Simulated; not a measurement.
# NaF10RuZr2, a composed functional: a self-consistent calculation at fixed positions

Program: an electronic-structure code (development build), plane waves with its own PAW datasets. The cell is a crystal's, with a point defect. It was generated, and needn't be a real material.

## Input

Lengths are in Å, energies in eV and positions fractional. Keys for the starting density, mixing and convergence are left out.

```yaml
crystal:
  lattice:
    - [4.794922, 3.39098, -0.062456]
    - [4.862491, -3.481358, 0.133589]
    - [3.444165, 0.164338, -7.233534]
  atoms:
    - { symbol: Na, position: [0.994943, 0.008368, 0.996959] }
    - { symbol: F, position: [0.244431, 0.787039, 0.689964] }
    - { symbol: F, position: [0.212029, 0.761252, 0.301441] }
    - { symbol: F, position: [0.762978, 0.204522, 0.316289] }
    - { symbol: F, position: [0.807216, 0.2343, 0.688552] }
    - { symbol: Ru, position: [0.986098, 0.006355, 0.509315] }
    - { symbol: F, position: [0.274585, 0.275411, 0.892754] }
    - { symbol: F, position: [0.32482, 0.669335, 0.996371] }
    - { symbol: F, position: [0.665014, 0.326869, 0.99602] }
    - { symbol: Zr, position: [0.511269, 0.511708, 0.759453] }
    - { symbol: Zr, position: [0.497813, 0.483858, 0.251311] }
    - { symbol: F, position: [0.247729, 0.254684, 0.348568] }
    - { symbol: F, position: [0.730463, 0.747889, 0.655647] }
    - { symbol: F, position: [0.497936, 0.491339, 0.504466] }
kpoints:
  mp_grid: { grid: [4, 3, 3], shift: [0.0, 0.5, 0.0] }
magnetization:
  spin_polarized: false
scf:
  occupations: { method: gaussian, width: 0.0608 }
  lower_state_search: "off"
hamiltonian:
  pseudopotentials: { kind: paw }
  xc: { exchange: { slater: 0.43, pbe: 0.57 }, correlation: pbesol }
basis:
  ecutwfc: 420
```

## Result

- Free energy: -23547.6101 eV per cell, -1681.9722 eV per atom (its zero depends on the PAW datasets)
- Energy extrapolated to zero smearing: -23547.6022 eV per cell
- Valence electrons: 119
- k-points at the start of the run: 19
- Spin: not polarised

Electrons near each atom are the smooth valence density's integral over a sphere (radii in Å: Na 1.40, F 0.96, Ru 1.40, Zr 1.40). The spheres may overlap, only waves up to 11 Å⁻¹ are summed, and the values aren't ionic charges.

| Atom | Electrons |
|---|---|
| Na 1 | 8.23 |
| F 2 | 6.72 |
| F 3 | 6.71 |
| F 4 | 6.72 |
| F 5 | 6.74 |
| Ru 6 | 14.75 |
| F 7 | 6.68 |
| F 8 | 6.71 |
| F 9 | 6.71 |
| Zr 10 | 10.42 |
| Zr 11 | 10.26 |
| F 12 | 6.65 |
| F 13 | 6.70 |
| F 14 | 6.75 |

Long-wave Fourier components of the smooth valence density, as its integral over the cell times exp(-iG·r), in electrons:

| h k l | d, Å | Re | Im |
|---|---|---|---|
| 0 0 1 | 7.250 | -11.2 | 5.88 |
| 0 1 0 | 5.510 | -6.37 | -8.15 |
| 1 0 0 | 5.295 | -6.66 | -5.36 |
| 1 0 1 | 5.058 | -14.6 | -6.80 |
| 0 1 1 | 4.950 | -15.3 | -4.04 |
| 1 1 1 | 4.737 | 1.70 | -1.24 |
| 1 1 0 | 4.372 | 60.3 | 1.84 |
| 0 1 -1 | 3.980 | 0.37 | -3.65 |
| 1 0 -1 | 3.771 | 0.39 | -5.53 |
| 1 1 2 | 3.654 | 2.32 | -3.26 |
| 0 0 2 | 3.625 | 1.98 | 5.91 |
| 1 0 2 | 3.523 | 32.3 | -2.50 |
| 1 -1 0 | 3.432 | 25.7 | 3.30 |
| 0 1 2 | 3.396 | 33.1 | -6.08 |

This state isn't known to be the ground state.
